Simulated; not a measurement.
# Mn2Ti2O6, PBE: a self-consistent calculation at fixed positions

Program: an electronic-structure code (development build), plane waves with its own PAW datasets. The cell is a known structure type with other elements put in, at an estimated volume. It was generated, and needn't be a real material.

## Input

Lengths are in Å, energies in eV and positions fractional. Keys for the starting density, mixing and convergence are left out.

```yaml
crystal:
  lattice:
    - [0.0, -2.87609921, 4.21915477]
    - [2.35106139, -1.65665051, -4.21915477]
    - [3.19394244, 1.65665051, 4.21915477]
  atoms:
    - { symbol: Mn, position: [0.642, 0.358, 0.074], spin: 4.5 }
    - { symbol: Mn, position: [0.358, 0.642, 0.926], spin: -4.5 }
    - { symbol: Ti, position: [0.858, 0.142, 0.426], spin: 1.0 }
    - { symbol: Ti, position: [0.142, 0.858, 0.574], spin: -1.0 }
    - { symbol: O, position: [0.055, 0.555, 0.75] }
    - { symbol: O, position: [0.445, 0.25, 0.75] }
    - { symbol: O, position: [0.75, 0.945, 0.75] }
    - { symbol: O, position: [0.945, 0.445, 0.25] }
    - { symbol: O, position: [0.555, 0.75, 0.25] }
    - { symbol: O, position: [0.25, 0.055, 0.25] }
kpoints:
  mp_grid: { grid: [4, 4, 4], shift: [0.0, 0.0, 0.5] }
magnetization:
  spin_polarized: true
  magnetic_field: -12.88
scf:
  occupations: { method: fermi_dirac }
hamiltonian:
  pseudopotentials: { kind: paw }
  xc: pbe
basis:
  ecutwfc: 420
```

## Result

- Free energy: -16210.1342 eV per cell, -1621.0134 eV per atom (its zero depends on the PAW datasets)
- Energy extrapolated to zero smearing: -16210.1154 eV per cell
- Valence electrons: 90
- k-points at the start of the run: 32 (the crystal's symmetry wasn't imposed)
- Spin: collinear
- Total spin moment of the cell: about 0.0 μB

Electrons near each atom are the smooth valence density's integral over a sphere (radii in Å: Mn 1.40, Ti 1.40, O 0.95). The spheres may overlap, only waves up to 11 Å⁻¹ are summed, and the values aren't ionic charges. The spin moments are the program's own, from other spheres that don't overlap.

| Atom | Electrons | Spin moment, μB |
|---|---|---|
| Mn 1 | 14.76 | 3.57 |
| Mn 2 | 14.76 | -3.57 |
| Ti 3 | 11.46 | -0.01 |
| Ti 4 | 11.46 | 0.01 |
| O 5 | 5.73 | -0.01 |
| O 6 | 5.73 | -0.01 |
| O 7 | 5.73 | -0.01 |
| O 8 | 5.73 | 0.01 |
| O 9 | 5.73 | 0.01 |
| O 10 | 5.73 | 0.01 |

Long-wave Fourier components of the smooth valence density, as its integral over the cell times exp(-iG·r), in electrons:

| h k l | d, Å | Re | Im |
|---|---|---|---|
| 0 0 1 | 4.696 | 5.64 | 0.00 |
| 0 1 0 | 4.219 | -4.01 | 0.00 |
| 1 0 0 | 4.219 | -4.01 | 0.00 |
| 1 -1 1 | 4.219 | -4.01 | 0.00 |
| 0 1 -1 | 3.745 | -11.6 | 0.00 |
| 1 0 1 | 3.745 | -11.6 | 0.00 |
| 1 -1 0 | 3.745 | -11.6 | 0.00 |
| 1 0 -1 | 2.755 | -27.3 | 0.00 |
| 0 1 1 | 2.755 | -27.3 | 0.00 |
| 1 -1 2 | 2.755 | -27.3 | 0.00 |
| 1 1 0 | 2.553 | 19.6 | 0.00 |
| 1 -2 1 | 2.553 | 19.6 | 0.00 |
| 2 -1 1 | 2.553 | 19.6 | 0.00 |
| 0 1 -2 | 2.376 | 1.43 | 0.00 |

This state isn't known to be the ground state.
